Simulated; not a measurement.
# AgP11PdZr2, r2SCAN: a self-consistent calculation at fixed positions

Program: an electronic-structure code (development build), plane waves with its own PAW datasets. The cell is a known structure type with other elements put in, then strained and with its atoms displaced. It was generated, and needn't be a real material.

## Input

Lengths are in Å, energies in eV and positions fractional. Keys for the starting density, mixing and convergence are left out.

```yaml
crystal:
  lattice:
    - [5.282201, 3.867517, 0.008971]
    - [5.323596, -3.922885, 0.007111]
    - [3.829014, -0.021922, -7.880171]
  atoms:
    - { symbol: Ag, position: [0.990547, 0.005581, 0.99862] }
    - { symbol: P, position: [0.233601, 0.814221, 0.683291] }
    - { symbol: P, position: [0.20037, 0.77054, 0.299329] }
    - { symbol: P, position: [0.785492, 0.204462, 0.295224] }
    - { symbol: P, position: [0.796477, 0.224053, 0.696295] }
    - { symbol: Pd, position: [0.006486, 0.005767, 0.489347] }
    - { symbol: P, position: [0.280411, 0.282209, 0.892906] }
    - { symbol: P, position: [0.748238, 0.704623, 0.102285] }
    - { symbol: P, position: [0.350126, 0.668862, 0.993602] }
    - { symbol: P, position: [0.668534, 0.334946, 0.004681] }
    - { symbol: Zr, position: [0.515809, 0.514791, 0.755491] }
    - { symbol: Zr, position: [0.471869, 0.50097, 0.234681] }
    - { symbol: P, position: [0.263354, 0.237936, 0.349126] }
    - { symbol: P, position: [0.732883, 0.768127, 0.645705] }
    - { symbol: P, position: [0.502378, 0.489455, 0.489352] }
kpoints:
  mp_grid: { grid: [3, 3, 3], shift: [0.5, 0.0, 0.0] }
magnetization:
  spin_polarized: false
scf:
  occupations: { method: fermi_dirac }
  lower_state_search: "off"
hamiltonian:
  pseudopotentials: { kind: paw }
  xc: r2scan
basis:
  ecutwfc: 500
```

## Result

- Free energy: -31315.7406 eV per cell, -2087.7160 eV per atom (its zero depends on the PAW datasets)
- Energy extrapolated to zero smearing: -31315.5517 eV per cell
- Valence electrons: 116
- k-points at the start of the run: 14
- Spin: not polarised

Electrons near each atom are the smooth valence density's integral over a sphere (radii in Å: Ag 1.40, P 1.39, Pd 1.40, Zr 1.40). The spheres may overlap, only waves up to 11 Å⁻¹ are summed, and the values aren't ionic charges.

| Atom | Electrons |
|---|---|
| Ag 1 | 18.00 |
| P 2 | 4.34 |
| P 3 | 4.54 |
| P 4 | 4.31 |
| P 5 | 4.36 |
| Pd 6 | 17.63 |
| P 7 | 4.29 |
| P 8 | 4.24 |
| P 9 | 4.61 |
| P 10 | 4.54 |
| Zr 11 | 11.23 |
| Zr 12 | 11.42 |
| P 13 | 4.42 |
| P 14 | 4.37 |
| P 15 | 4.50 |

Long-wave Fourier components of the smooth valence density, as its integral over the cell times exp(-iG·r), in electrons:

| h k l | d, Å | Re | Im |
|---|---|---|---|
| 0 0 1 | 7.886 | 2.73 | -1.38 |
| 0 1 0 | 6.063 | 7.98 | -0.60 |
| 1 0 0 | 6.008 | 7.26 | -0.14 |
| 0 1 1 | 5.617 | -5.41 | -0.04 |
| 1 0 1 | 5.571 | -5.52 | 0.29 |
| 1 1 1 | 5.211 | 4.25 | 0.17 |
| 1 1 0 | 4.773 | 58.0 | -1.46 |
| 0 1 -1 | 4.269 | -0.69 | -0.02 |
| 1 0 -1 | 4.251 | 1.93 | 3.38 |
| 1 1 2 | 4.019 | 10.5 | 0.56 |
| 0 0 2 | 3.943 | 12.2 | 0.88 |
| 1 -1 0 | 3.895 | 44.9 | 2.15 |
| 0 1 2 | 3.825 | 45.1 | 1.07 |
| 1 0 2 | 3.809 | 45.3 | 3.41 |

This state isn't known to be the ground state.
